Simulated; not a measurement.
# PbSe, RPBE: a self-consistent calculation at fixed positions

Program: an electronic-structure code (development build), plane waves with its own PAW datasets. The cell is disordered. It was generated, and needn't be a real material.

## Input

Lengths are in Å, energies in eV and positions fractional. Keys for the starting density, mixing and convergence are left out.

```yaml
crystal:
  lattice:
    - [4.198187, 0.553694, 0.235416]
    - [-0.282991, 4.361176, 0.694236]
    - [-0.045157, 0.037121, 3.587719]
  atoms:
    - { symbol: Pb, position: [0.032461, 0.388957, 0.680422] }
    - { symbol: Se, position: [0.503816, 0.8001, 0.096796] }
kpoints:
  mp_grid: { grid: [4, 4, 5], shift: [0.5, 0.0, 0.0] }
magnetization:
  spin_polarized: false
scf:
  occupations: { method: gaussian, width: 0.1308 }
  lower_state_search: "off"
hamiltonian:
  pseudopotentials: { kind: paw }
  xc: rpbe
basis:
  ecutwfc: 420
```

## Result

- Free energy: -17397.2323 eV per cell, -8698.6162 eV per atom (its zero depends on the PAW datasets)
- Energy extrapolated to zero smearing: -17397.2264 eV per cell
- Valence electrons: 30
- k-points at the start of the run: 40
- Spin: not polarised

Electrons near each atom are the smooth valence density's integral over a sphere (radii in Å: Pb 1.40, Se 1.40). The spheres may overlap, only waves up to 11 Å⁻¹ are summed, and the values aren't ionic charges.

| Atom | Electrons |
|---|---|
| Pb 1 | 11.77 |
| Se 2 | 14.79 |

Long-wave Fourier components of the smooth valence density, as its integral over the cell times exp(-iG·r), in electrons:

| h k l | d, Å | Re | Im |
|---|---|---|---|
| 0 1 0 | 4.352 | -3.55 | 6.15 |
| 1 0 0 | 4.227 | -3.47 | -1.67 |
| 0 0 1 | 3.535 | 6.23 | 0.92 |
| 1 1 0 | 3.140 | -10.6 | -14.3 |
| 0 1 1 | 2.997 | 15.4 | 3.44 |
| 1 -1 0 | 2.935 | -7.57 | 16.0 |
| 1 0 1 | 2.756 | -9.81 | 12.6 |
| 1 0 -1 | 2.670 | -12.2 | -10.7 |
| 0 1 -1 | 2.546 | -4.39 | 15.2 |
| 1 1 1 | 2.535 | -2.79 | -9.24 |
| 1 -1 -1 | 2.364 | -1.59 | 6.86 |
| 1 1 -1 | 2.197 | 1.92 | -3.10 |
| 0 2 0 | 2.176 | -5.89 | 9.81 |
| 1 -1 1 | 2.166 | 0.39 | 3.49 |

This state isn't known to be the ground state.
